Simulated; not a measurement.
# Rb4CdAs2, BLYP with spin-orbit coupling: a self-consistent calculation at fixed positions

Program: an electronic-structure code (development build), plane waves with its own PAW datasets. The cell is a known structure type with other elements put in, at an estimated volume. It was generated, and needn't be a real material.

## Input

Lengths are in Å, energies in eV and positions fractional. Keys for the starting density, mixing and convergence are left out.

```yaml
crystal:
  lattice:
    - [6.021935, 0.0, 0.0]
    - [-3.010968, 5.21515, 0.0]
    - [-3.010968, 1.738383, 9.599912]
  atoms:
    - { symbol: Rb, position: [0.20859, 0.79141, 0.62577] }
    - { symbol: Rb, position: [0.79141, 0.20859, 0.37423] }
    - { symbol: Rb, position: [0.39171, 0.60829, 0.17513] }
    - { symbol: Rb, position: [0.60829, 0.39171, 0.82487] }
    - { symbol: Cd, position: [0.0, 0.0, 0.0] }
    - { symbol: As, position: [0.0892, 0.9108, 0.2676] }
    - { symbol: As, position: [0.9108, 0.0892, 0.7324] }
kpoints:
  mp_grid: { grid: [4, 4, 2], shift: [0.5, 0.5, 0.5] }
magnetization:
  noncollinear: true
  spin_orbit: true
scf:
  occupations: { method: fermi_dirac, width: 0.0505 }
hamiltonian:
  pseudopotentials: { kind: paw_fr }
  xc: blyp
basis:
  ecutwfc: 420
```

## Result

- Free energy: -31130.7827 eV per cell, -4447.2547 eV per atom (its zero depends on the PAW datasets)
- Energy extrapolated to zero smearing: -31130.7826 eV per cell
- Valence electrons: 86
- k-points at the start of the run: 10
- Spin: spinor wavefunctions, with every site's spin moment under 0.01 μB

Electrons near each atom are the smooth valence density's integral over a sphere (radii in Å: Rb 1.40, Cd 1.40, As 1.40). The spheres may overlap, only waves up to 11 Å⁻¹ are summed, and the values aren't ionic charges.

| Atom | Electrons |
|---|---|
| Rb 1 | 7.46 |
| Rb 2 | 7.46 |
| Rb 3 | 7.45 |
| Rb 4 | 7.45 |
| Cd 5 | 18.81 |
| As 6 | 13.98 |
| As 7 | 13.98 |

Long-wave Fourier components of the smooth valence density, as the integral over the cell of the density times exp(-iG·r), in electrons:

| h k l | d, Å | Re | Im |
|---|---|---|---|
| 0 0 1 | 9.600 | 11.8 | 0.00 |
| 1 -1 -1 | 5.132 | 32.7 | 0.00 |
| 0 1 0 | 5.132 | 32.7 | 0.00 |
| 1 0 0 | 5.132 | 32.7 | 0.00 |
| 0 1 1 | 4.904 | 19.8 | 0.00 |
| 1 0 -1 | 4.904 | 19.8 | 0.00 |
| 1 -1 0 | 4.904 | 19.8 | 0.00 |
| 0 0 2 | 4.800 | -16.2 | 0.00 |
| 0 1 -1 | 4.224 | -3.91 | 0.00 |
| 1 0 1 | 4.224 | -3.91 | 0.00 |
| 1 -1 -2 | 4.224 | -3.91 | 0.00 |
| 0 1 2 | 3.866 | 14.4 | 0.00 |
| 1 0 -2 | 3.866 | 14.4 | 0.00 |
| 1 -1 1 | 3.866 | 14.4 | 0.00 |

This state isn't known to be the ground state.
